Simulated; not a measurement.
# Se2GdCs, PBE: a self-consistent calculation at fixed positions

Program: an electronic-structure code (development build), plane waves with its own PAW datasets. The cell is a known structure type with other elements put in, then strained and with its atoms displaced. It was generated, and needn't be a real material.

## Input

Lengths are in Å, energies in eV and positions fractional. Keys for the starting density, mixing and convergence are left out.

```yaml
crystal:
  lattice:
    - [4.376543, 0.045045, -0.04344]
    - [-2.149262, 4.031537, 0.03018]
    - [-0.103483, -2.68528, 7.874797]
  atoms:
    - { symbol: Se, position: [0.229076, 0.460885, 0.693264] }
    - { symbol: Se, position: [0.745258, 0.555726, 0.294325] }
    - { symbol: Gd, position: [0.530797, 0.009525, 0.51206] }
    - { symbol: Cs, position: [0.951715, 0.966299, 0.998019] }
kpoints:
  mp_grid: { grid: [5, 5, 3], shift: [0.5, 0.5, 0.0] }
magnetization:
  spin_polarized: false
scf:
  occupations: { method: fermi_dirac }
  lower_state_search: "off"
hamiltonian:
  pseudopotentials: { kind: paw }
  xc: pbe
basis:
  ecutwfc: 420
```

## Result

- Free energy: -25940.3312 eV per cell, -6485.0828 eV per atom (its zero depends on the PAW datasets)
- Energy extrapolated to zero smearing: -25939.8948 eV per cell
- Valence electrons: 59
- k-points at the start of the run: 38
- Spin: not polarised

Electrons near each atom are the smooth valence density's integral over a sphere (radii in Å: Se 1.40, Gd 1.40, Cs 1.40). The spheres may overlap, only waves up to 11 Å⁻¹ are summed, and the values aren't ionic charges.

| Atom | Electrons |
|---|---|
| Se 1 | 15.05 |
| Se 2 | 14.98 |
| Gd 3 | 15.70 |
| Cs 4 | 6.72 |

Long-wave Fourier components of the smooth valence density, as its integral over the cell times exp(-iG·r), in electrons:

| h k l | d, Å | Re | Im |
|---|---|---|---|
| 0 0 1 | 7.879 | -18.2 | 0.92 |
| 0 1 -1 | 3.992 | -7.65 | 0.69 |
| 0 0 2 | 3.940 | -3.31 | -3.40 |
| 0 1 0 | 3.840 | -7.21 | 1.45 |
| 1 0 0 | 3.822 | -6.64 | 3.81 |
| 1 -1 0 | 3.781 | -1.76 | 2.89 |
| 1 0 -1 | 3.706 | -7.62 | -1.23 |
| 1 -1 1 | 3.613 | -8.11 | -6.25 |
| 0 1 -2 | 3.336 | 36.8 | -1.15 |
| 1 -1 -1 | 3.236 | 33.9 | 1.44 |
| 1 0 1 | 3.222 | 35.2 | 0.67 |
| 0 1 1 | 3.084 | 5.29 | 1.98 |
| 1 0 -2 | 3.023 | 4.45 | 1.34 |
| 1 -1 2 | 2.943 | 0.88 | 4.99 |

This state isn't known to be the ground state.
